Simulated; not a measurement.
# YbOs2Si2, PBE: a self-consistent calculation at fixed positions

Program: an electronic-structure code (development build), plane waves with its own PAW datasets. The cell is strained, with displaced atoms. It was generated, and needn't be a real material.

## Input

Lengths are in Å, energies in eV and positions fractional. Keys for the starting density, mixing and convergence are left out.

```yaml
crystal:
  lattice:
    - [0.067337, 4.14271, 0.06683]
    - [4.163722, 0.067337, 0.043744]
    - [2.064422, 2.026944, -4.811808]
  atoms:
    - { symbol: Yb, position: [0.998585, 0.966222, 0.97258], spin: 1.0 }
    - { symbol: Os, position: [0.654002, 0.253895, 0.561681], spin: 2.0 }
    - { symbol: Os, position: [0.267194, 0.737094, 0.477892], spin: 2.0 }
    - { symbol: Si, position: [0.389575, 0.399903, 0.216904] }
    - { symbol: Si, position: [0.637206, 0.665079, 0.717653] }
kpoints:
  mp_grid: { grid: [5, 5, 4], shift: [0.0, 0.0, 0.5] }
magnetization:
  spin_polarized: true
scf:
  occupations: { method: cold, width: 0.0839 }
hamiltonian:
  pseudopotentials: { kind: paw }
  xc: pbe
basis:
  ecutwfc: 420
```

## Result

- Free energy: -37836.4777 eV per cell, -7567.2955 eV per atom (its zero depends on the PAW datasets)
- Energy extrapolated to zero smearing: -37836.4805 eV per cell
- Valence electrons: 64
- k-points at the start of the run: 50
- Spin: collinear, with every site's spin moment under 0.01 μB

Electrons near each atom are the smooth valence density's integral over a sphere (radii in Å: Yb 1.40, Os 1.40, Si 1.40). The spheres may overlap, only waves up to 11 Å⁻¹ are summed, and the values aren't ionic charges.

| Atom | Electrons |
|---|---|
| Yb 1 | 22.12 |
| Os 2 | 15.29 |
| Os 3 | 15.18 |
| Si 4 | 3.81 |
| Si 5 | 4.58 |

Long-wave Fourier components of the smooth valence density, as its integral over the cell times exp(-iG·r), in electrons:

| h k l | d, Å | Re | Im |
|---|---|---|---|
| 0 0 1 | 4.864 | -4.51 | 6.60 |
| 0 1 0 | 3.854 | 14.6 | 4.43 |
| 1 0 0 | 3.853 | 8.32 | -1.54 |
| 0 1 1 | 3.798 | 21.4 | 6.31 |
| 1 0 1 | 3.766 | 17.6 | 3.24 |
| 1 1 1 | 2.983 | -0.66 | 3.33 |
| 1 -1 0 | 2.889 | 2.00 | -6.53 |
| 1 0 -1 | 2.593 | 23.9 | 0.59 |
| 1 1 0 | 2.586 | 28.6 | 7.26 |
| 0 1 -1 | 2.583 | 12.6 | -0.24 |
| 0 1 2 | 2.533 | 5.30 | 9.67 |
| 1 0 2 | 2.514 | 16.9 | 5.30 |
| 1 1 2 | 2.502 | 26.4 | 8.20 |
| 1 -1 -1 | 2.493 | 24.2 | -1.53 |

This state isn't known to be the ground state.
